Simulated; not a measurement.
# Ta2O6Cd2, a composed functional: a self-consistent calculation at fixed positions

Program: an electronic-structure code (development build), plane waves with its own PAW datasets. The cell is a known structure type with other elements put in, at an estimated volume, with no exact symmetry. It was generated, and needn't be a real material.

## Input

Lengths are in Å, energies in eV and positions fractional. Keys for the starting density, mixing and convergence are left out.

```yaml
crystal:
  lattice:
    - [5.51241099, -0.11660475, 0.10228859]
    - [-2.85718865, 4.97491816, -0.02294019]
    - [0.15191868, -3.25080574, 4.70354613]
  atoms:
    - { symbol: Ta, position: [0.004522, 0.998475, 0.989758] }
    - { symbol: Ta, position: [0.499189, 0.997545, 0.496435] }
    - { symbol: O, position: [0.812641, 0.512291, 0.758227] }
    - { symbol: O, position: [0.240061, 0.052209, 0.744905] }
    - { symbol: O, position: [0.702399, 0.944633, 0.754872] }
    - { symbol: O, position: [0.744004, 0.943035, 0.249775] }
    - { symbol: O, position: [0.206108, 0.512471, 0.251195] }
    - { symbol: O, position: [0.308454, 0.058321, 0.2596] }
    - { symbol: Cd, position: [0.253757, 0.500631, 0.745163] }
    - { symbol: Cd, position: [0.743732, 0.493422, 0.241485] }
kpoints:
  mp_grid: { grid: [4, 5, 4], shift: [0.5, 0.5, 0.0] }
magnetization:
  spin_polarized: false
scf:
  occupations: { method: fermi_dirac, width: 0.0976 }
  lower_state_search: "off"
hamiltonian:
  pseudopotentials: { kind: paw }
  xc: { exchange: b88, correlation: vwn5 }
basis:
  ecutwfc: 420
```

## Result

- Free energy: -40229.8799 eV per cell, -4022.9880 eV per atom (its zero depends on the PAW datasets)
- Energy extrapolated to zero smearing: -40229.8163 eV per cell
- Valence electrons: 102
- k-points at the start of the run: 40
- Spin: not polarised

Electrons near each atom are the smooth valence density's integral over a sphere (radii in Å: Ta 1.40, O 0.95, Cd 1.40). The spheres may overlap, only waves up to 11 Å⁻¹ are summed, and the values aren't ionic charges.

| Atom | Electrons |
|---|---|
| Ta 1 | 11.73 |
| Ta 2 | 11.71 |
| O 3 | 5.75 |
| O 4 | 5.86 |
| O 5 | 5.75 |
| O 6 | 5.82 |
| O 7 | 5.76 |
| O 8 | 5.74 |
| Cd 9 | 18.54 |
| Cd 10 | 18.55 |

Long-wave Fourier components of the smooth valence density, as its integral over the cell times exp(-iG·r), in electrons:

| h k l | d, Å | Re | Im |
|---|---|---|---|
| 0 0 1 | 4.720 | 0.28 | 0.37 |
| 0 1 -1 | 4.624 | -0.05 | -0.29 |
| 1 -1 0 | 4.586 | 0.74 | -0.19 |
| 1 0 0 | 4.529 | -0.89 | -0.38 |
| 1 -1 1 | 4.075 | -5.57 | 0.49 |
| 0 1 0 | 4.060 | -5.48 | 0.51 |
| 1 0 -1 | 3.861 | -5.41 | -0.38 |
| 1 0 1 | 2.884 | 30.8 | 3.73 |
| 1 -2 1 | 2.868 | 28.6 | 0.60 |
| 0 1 -2 | 2.855 | 30.4 | -3.33 |
| 1 -1 -1 | 2.832 | 30.0 | -2.60 |
| 1 1 -1 | 2.764 | 27.6 | -0.39 |
| 2 -1 0 | 2.753 | 27.6 | -0.95 |
| 1 -1 2 | 2.479 | -0.79 | -0.09 |

This state isn't known to be the ground state.
